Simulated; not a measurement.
# S2Ce2, a composed functional: a self-consistent calculation at fixed positions

Program: an electronic-structure code (development build), plane waves with its own PAW datasets. The cell is a known structure type with other elements put in, at an estimated volume. It was generated, and needn't be a real material.

## Input

Lengths are in Å, energies in eV and positions fractional. Keys for the starting density, mixing and convergence are left out.

```yaml
crystal:
  lattice:
    - [0.0, 5.711864, 5.711864]
    - [2.855932, 0.0, 2.855932]
    - [2.855932, 2.855932, 0.0]
  atoms:
    - { symbol: S, position: [0.25, 0.5, 0.5] }
    - { symbol: S, position: [0.75, 0.5, 0.5] }
    - { symbol: Ce, position: [0.0, 0.0, 0.0], spin: -1.0 }
    - { symbol: Ce, position: [0.5, 0.0, 0.0], spin: 1.0 }
kpoints:
  mp_grid: { grid: [3, 6, 6], shift: [0.5, 0.0, 0.0] }
magnetization:
  spin_polarized: true
scf:
  occupations: { method: gaussian, width: 0.0197 }
hamiltonian:
  pseudopotentials: { kind: paw }
  xc: { exchange: r2scan, correlation: pbe }
basis:
  ecutwfc: 500
```

## Result

- Free energy: -14999.3638 eV per cell, -3749.8409 eV per atom (its zero depends on the PAW datasets)
- Energy extrapolated to zero smearing: -14999.3638 eV per cell
- Valence electrons: 36
- k-points at the start of the run: 56 (the crystal's symmetry wasn't imposed)
- Spin: collinear
- Total spin moment of the cell: about 0.0 μB

Electrons near each atom are the smooth valence density's integral over a sphere (radii in Å: S 1.32, Ce 1.40). The spheres may overlap, only waves up to 11 Å⁻¹ are summed, and the values aren't ionic charges. The spin moments are the program's own, from other spheres that don't overlap.

| Atom | Electrons | Spin moment, μB |
|---|---|---|
| S 1 | 5.56 | 0.00 |
| S 2 | 5.56 | 0.00 |
| Ce 3 | 9.39 | -0.97 |
| Ce 4 | 9.39 | 0.97 |

Long-wave Fourier components of the smooth valence density, as its integral over the cell times exp(-iG·r), in electrons:

| h k l | d, Å | Re | Im |
|---|---|---|---|
| 0 0 1 | 3.298 | 4.43 | 0.00 |
| 0 1 0 | 3.298 | 4.43 | 0.00 |
| 2 0 0 | 3.298 | 4.42 | 0.00 |
| 2 1 1 | 3.298 | 4.43 | 0.00 |
| 0 1 1 | 2.856 | 13.3 | 0.00 |
| 2 0 1 | 2.856 | 13.3 | 0.00 |
| 2 1 0 | 2.856 | 13.3 | 0.00 |
| 2 2 1 | 2.019 | 4.88 | 0.00 |
| 4 1 1 | 2.019 | 4.88 | 0.00 |
| 0 1 -1 | 2.019 | 4.88 | 0.00 |
| 2 0 -1 | 2.019 | 4.88 | 0.00 |
| 2 1 2 | 2.019 | 4.88 | 0.00 |
| 2 -1 0 | 2.019 | 4.88 | 0.00 |
| 0 1 2 | 1.722 | 0.68 | 0.00 |

This state isn't known to be the ground state. An open f shell has many self-consistent states, and a run often ends in a higher one.
